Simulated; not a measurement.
# PbS2, r2SCAN: a self-consistent calculation at fixed positions

Program: an electronic-structure code (development build), plane waves with its own PAW datasets. The cell is a crystal's, with a point defect. It was generated, and needn't be a real material.

## Input

Lengths are in Å, energies in eV and positions fractional. Keys for the starting density, mixing and convergence are left out.

```yaml
crystal:
  lattice:
    - [3.483304, 7.0e-06, 0.000165]
    - [-1.741646, 3.019734, -0.00015]
    - [-1.741309, 1.006413, 7.192384]
  atoms:
    - { symbol: Pb, position: [0.147778, 0.845732, 0.485685] }
    - { symbol: S, position: [0.376635, 0.605508, 0.16633] }
    - { symbol: S, position: [0.633976, 0.379051, 0.826924] }
kpoints:
  mp_grid: { grid: [6, 6, 3], shift: [0.0, 0.5, 0.5] }
magnetization:
  spin_polarized: false
scf:
  occupations: { method: fermi_dirac }
  lower_state_search: "off"
hamiltonian:
  pseudopotentials: { kind: paw }
  xc: r2scan
basis:
  ecutwfc: 500
```

## Result

- Free energy: -13730.5399 eV per cell, -4576.8466 eV per atom (its zero depends on the PAW datasets)
- Energy extrapolated to zero smearing: -13730.4832 eV per cell
- Valence electrons: 26
- k-points at the start of the run: 54
- Spin: not polarised

Electrons near each atom are the smooth valence density's integral over a sphere (radii in Å: Pb 1.40, S 1.32). The spheres may overlap, only waves up to 11 Å⁻¹ are summed, and the values aren't ionic charges.

| Atom | Electrons |
|---|---|
| Pb 1 | 11.86 |
| S 2 | 4.91 |
| S 3 | 4.87 |

Long-wave Fourier components of the smooth valence density, as its integral over the cell times exp(-iG·r), in electrons:

| h k l | d, Å | Re | Im |
|---|---|---|---|
| 0 0 1 | 7.192 | -7.07 | -0.99 |
| 0 0 2 | 3.596 | 4.93 | 1.39 |
| 0 1 0 | 2.991 | 0.37 | 5.95 |
| 1 0 0 | 2.988 | 0.96 | -5.84 |
| 1 -1 -1 | 2.988 | -1.24 | 7.23 |
| 0 1 1 | 2.908 | -2.48 | -6.23 |
| 1 -1 0 | 2.906 | -2.01 | -6.86 |
| 1 0 -1 | 2.906 | -2.29 | 6.06 |
| 0 1 -1 | 2.635 | -7.67 | -5.10 |
| 1 0 1 | 2.634 | -7.98 | 4.88 |
| 1 -1 -2 | 2.633 | -6.38 | -5.27 |
| 0 1 2 | 2.474 | 5.57 | 5.75 |
| 1 -1 1 | 2.473 | 4.36 | 5.63 |
| 1 0 -2 | 2.473 | 5.84 | -5.59 |

This state isn't known to be the ground state.
